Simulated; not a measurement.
# Dy8In4, PBE +U: a self-consistent calculation at fixed positions

Program: an electronic-structure code (development build), plane waves with its own PAW datasets. The cell matches entry 1525488 of the Crystallography Open Database, at 0.965 times its volume per atom.

## Input

Lengths are in Å, energies in eV and positions fractional. Keys for the starting density, mixing and convergence are left out.

```yaml
crystal:
  lattice:
    - [10.55905018, 0.0, 0.0]
    - [-2.63976254, 4.57219916, 0.0]
    - [0.0, 0.0, 6.59767715]
  atoms:
    - { symbol: Dy, position: [0.16665, 0.6667, 0.75], spin: 5.0 }
    - { symbol: Dy, position: [0.66665, 0.6667, 0.75], spin: 5.0 }
    - { symbol: Dy, position: [0.3333, 0.3333, 0.25], spin: 5.0 }
    - { symbol: Dy, position: [0.8333, 0.3333, 0.25], spin: 5.0 }
    - { symbol: In, position: [0.16665, 0.6667, 0.25] }
    - { symbol: In, position: [0.66665, 0.6667, 0.25] }
    - { symbol: In, position: [0.3333, 0.3333, 0.75] }
    - { symbol: In, position: [0.8333, 0.3333, 0.75] }
    - { symbol: Dy, position: [0.0, 0.0, 0.0], spin: 5.0 }
    - { symbol: Dy, position: [0.5, 0.0, 0.0], spin: 5.0 }
    - { symbol: Dy, position: [0.0, 0.0, 0.5], spin: 5.0 }
    - { symbol: Dy, position: [0.5, 0.0, 0.5], spin: 5.0 }
kpoints:
  mp_grid: { grid: [2, 4, 3], shift: [0.0, 0.0, 0.5] }
magnetization:
  spin_polarized: true
scf:
  occupations: { method: fermi_dirac }
hamiltonian:
  pseudopotentials: { kind: paw }
  xc: pbe
  hubbard:
    projectors: all-electron-ortho-atomic
    sites: [{ species: Dy, l: f, u_eff: 4.74 }]
basis:
  ecutwfc: 420
```

## Result

- Free energy: -107233.8546 eV per cell, -8936.1545 eV per atom (its zero depends on the PAW datasets)
- Energy extrapolated to zero smearing: -107233.6664 eV per cell
- Valence electrons: 212
- k-points at the start of the run: 12
- Spin: collinear

Electrons near each atom are the smooth valence density's integral over a sphere (radii in Å: Dy 1.40, In 1.40). The spheres may overlap, only waves up to 11 Å⁻¹ are summed, and the values aren't ionic charges. The spin moments are the program's own, from other spheres that don't overlap.

| Atom | Electrons | Spin moment, μB |
|---|---|---|
| Dy 1 | 17.76 | 5.17 |
| Dy 2 | 17.76 | 5.17 |
| Dy 3 | 17.76 | 5.17 |
| Dy 4 | 17.76 | 5.17 |
| In 5 | 11.62 | -0.04 |
| In 6 | 11.62 | -0.04 |
| In 7 | 11.62 | -0.04 |
| In 8 | 11.62 | -0.04 |
| Dy 9 | 17.75 | 5.29 |
| Dy 10 | 17.75 | 5.29 |
| Dy 11 | 17.75 | 5.29 |
| Dy 12 | 17.75 | 5.29 |

Long-wave Fourier components of the smooth valence density, as its integral over the cell times exp(-iG·r), in electrons:

| h k l | d, Å | Re | Im |
|---|---|---|---|
| 2 0 0 | 4.572 | 11.4 | -0.02 |
| 2 -1 0 | 4.572 | 11.4 | -0.02 |
| 0 1 0 | 4.572 | 11.4 | 0.00 |
| 2 0 1 | 3.758 | 18.4 | 0.01 |
| 2 0 -1 | 3.758 | -18.4 | -0.01 |
| 2 -1 1 | 3.758 | -18.4 | -0.01 |
| 2 -1 -1 | 3.758 | 18.4 | 0.01 |
| 0 1 1 | 3.758 | -18.4 | 0.00 |
| 0 1 -1 | 3.758 | 18.4 | 0.00 |
| 0 0 2 | 3.299 | -33.0 | 0.00 |
| 2 0 2 | 2.675 | 81.8 | 0.01 |
| 2 0 -2 | 2.675 | 81.8 | 0.01 |
| 2 -1 2 | 2.675 | 81.8 | 0.01 |
| 2 -1 -2 | 2.675 | 81.8 | 0.01 |

This state isn't known to be the ground state. An open f shell has many self-consistent states, and a run often ends in a higher one.
